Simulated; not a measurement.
# Sr2H2Br2, PBE: a self-consistent calculation at fixed positions

Program: an electronic-structure code (development build), plane waves with its own PAW datasets. The cell matches entry 9009182 of the Crystallography Open Database, at 0.974 times its volume per atom.

## Input

Lengths are in Å, energies in eV and positions fractional. Keys for the starting density, mixing and convergence are left out.

```yaml
crystal:
  lattice:
    - [4.216096, 0.0, 0.0]
    - [0.0, 4.216096, 0.0]
    - [0.0, 0.0, 7.225045]
  atoms:
    - { symbol: Sr, position: [0.0, 0.5, 0.155] }
    - { symbol: Sr, position: [0.5, 0.0, 0.845] }
    - { symbol: H, position: [0.0, 0.0, 0.0] }
    - { symbol: H, position: [0.5, 0.5, 0.0] }
    - { symbol: Br, position: [0.0, 0.5, 0.68] }
    - { symbol: Br, position: [0.5, 0.0, 0.32] }
kpoints:
  mp_grid: { grid: [4, 4, 3], shift: [0.5, 0.5, 0.0] }
magnetization:
  spin_polarized: false
scf:
  occupations: { method: fermi_dirac }
  lower_state_search: "off"
hamiltonian:
  pseudopotentials: { kind: paw }
  xc: pbe
basis:
  ecutwfc: 420
```

## Result

- Free energy: -12694.6698 eV per cell, -2115.7783 eV per atom (its zero depends on the PAW datasets)
- Energy extrapolated to zero smearing: -12694.6698 eV per cell
- Valence electrons: 36
- k-points at the start of the run: 6
- Spin: not polarised

Electrons near each atom are the smooth valence density's integral over a sphere (radii in Å: Sr 1.40, H 0.66, Br 1.40). The spheres may overlap, only waves up to 11 Å⁻¹ are summed, and the values aren't ionic charges.

| Atom | Electrons |
|---|---|
| Sr 1 | 8.05 |
| Sr 2 | 8.05 |
| H 3 | 0.69 |
| H 4 | 0.69 |
| Br 5 | 6.12 |
| Br 6 | 6.12 |

Long-wave Fourier components of the smooth valence density, as its integral over the cell times exp(-iG·r), in electrons:

| h k l | d, Å | Re | Im |
|---|---|---|---|
| 0 0 1 | 7.225 | 6.32 | 0.00 |
| 0 1 1 | 3.641 | 0.00 | 2.26 |
| 0 1 -1 | 3.641 | 0.00 | -2.26 |
| 1 0 1 | 3.641 | 0.00 | -2.26 |
| 1 0 -1 | 3.641 | 0.00 | 2.26 |
| 0 0 2 | 3.612 | -7.17 | 0.00 |
| 1 1 0 | 2.981 | -13.2 | 0.00 |
| 1 -1 0 | 2.981 | -13.2 | 0.00 |
| 1 1 1 | 2.756 | -1.11 | 0.00 |
| 1 1 -1 | 2.756 | -1.11 | 0.00 |
| 1 -1 1 | 2.756 | -1.11 | 0.00 |
| 1 -1 -1 | 2.756 | -1.11 | 0.00 |
| 0 1 2 | 2.743 | 0.00 | 11.4 |
| 0 1 -2 | 2.743 | 0.00 | -11.4 |

This state isn't known to be the ground state.
